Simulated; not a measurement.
# As2Hf2Y, r2SCAN: a self-consistent calculation at fixed positions

Program: an electronic-structure code (development build), plane waves with its own PAW datasets. The cell is a known structure type with other elements put in, at an estimated volume. It was generated, and needn't be a real material.

## Input

Lengths are in Å, energies in eV and positions fractional. Keys for the starting density, mixing and convergence are left out.

```yaml
crystal:
  lattice:
    - [0.0, 4.195609, 0.0]
    - [4.195609, 0.0, 0.0]
    - [2.097805, 2.097805, -5.073001]
  atoms:
    - { symbol: As, position: [0.375, 0.375, 0.25] }
    - { symbol: As, position: [0.625, 0.625, 0.75] }
    - { symbol: Hf, position: [0.75, 0.25, 0.5] }
    - { symbol: Hf, position: [0.25, 0.75, 0.5] }
    - { symbol: "Y", position: [0.0, 0.0, 0.0] }
kpoints:
  mp_grid: { grid: [5, 5, 4], shift: [0.0, 0.0, 0.5] }
magnetization:
  spin_polarized: false
scf:
  occupations: { method: fermi_dirac }
  lower_state_search: "off"
hamiltonian:
  pseudopotentials: { kind: paw }
  xc: r2scan
basis:
  ecutwfc: 500
```

## Result

- Free energy: -45056.3949 eV per cell, -9011.2790 eV per atom (its zero depends on the PAW datasets)
- Energy extrapolated to zero smearing: -45056.3467 eV per cell
- Valence electrons: 93
- k-points at the start of the run: 30
- Spin: not polarised

Electrons near each atom are the smooth valence density's integral over a sphere (radii in Å: As 1.40, Hf 1.40, Y 1.40). The spheres may overlap, only waves up to 11 Å⁻¹ are summed, and the values aren't ionic charges.

| Atom | Electrons |
|---|---|
| As 1 | 14.88 |
| As 2 | 14.88 |
| Hf 3 | 24.72 |
| Hf 4 | 24.72 |
| Y 5 | 8.94 |

Long-wave Fourier components of the smooth valence density, as its integral over the cell times exp(-iG·r), in electrons:

| h k l | d, Å | Re | Im |
|---|---|---|---|
| 0 0 1 | 5.073 | -36.5 | 0.00 |
| 1 0 1 | 3.877 | -9.69 | 0.00 |
| 0 1 0 | 3.877 | -9.69 | 0.00 |
| 0 1 1 | 3.877 | -9.69 | 0.00 |
| 1 0 0 | 3.877 | -9.69 | 0.00 |
| 1 1 1 | 2.967 | -9.46 | 0.00 |
| 1 -1 0 | 2.967 | -9.46 | 0.00 |
| 0 1 2 | 2.633 | 17.5 | 0.00 |
| 0 1 -1 | 2.633 | 17.5 | 0.00 |
| 1 0 2 | 2.633 | 17.5 | 0.00 |
| 1 0 -1 | 2.633 | 17.5 | 0.00 |
| 1 1 0 | 2.561 | 35.3 | 0.00 |
| 1 1 2 | 2.561 | 35.3 | 0.00 |
| 1 -1 1 | 2.561 | 35.3 | 0.00 |

This state isn't known to be the ground state.
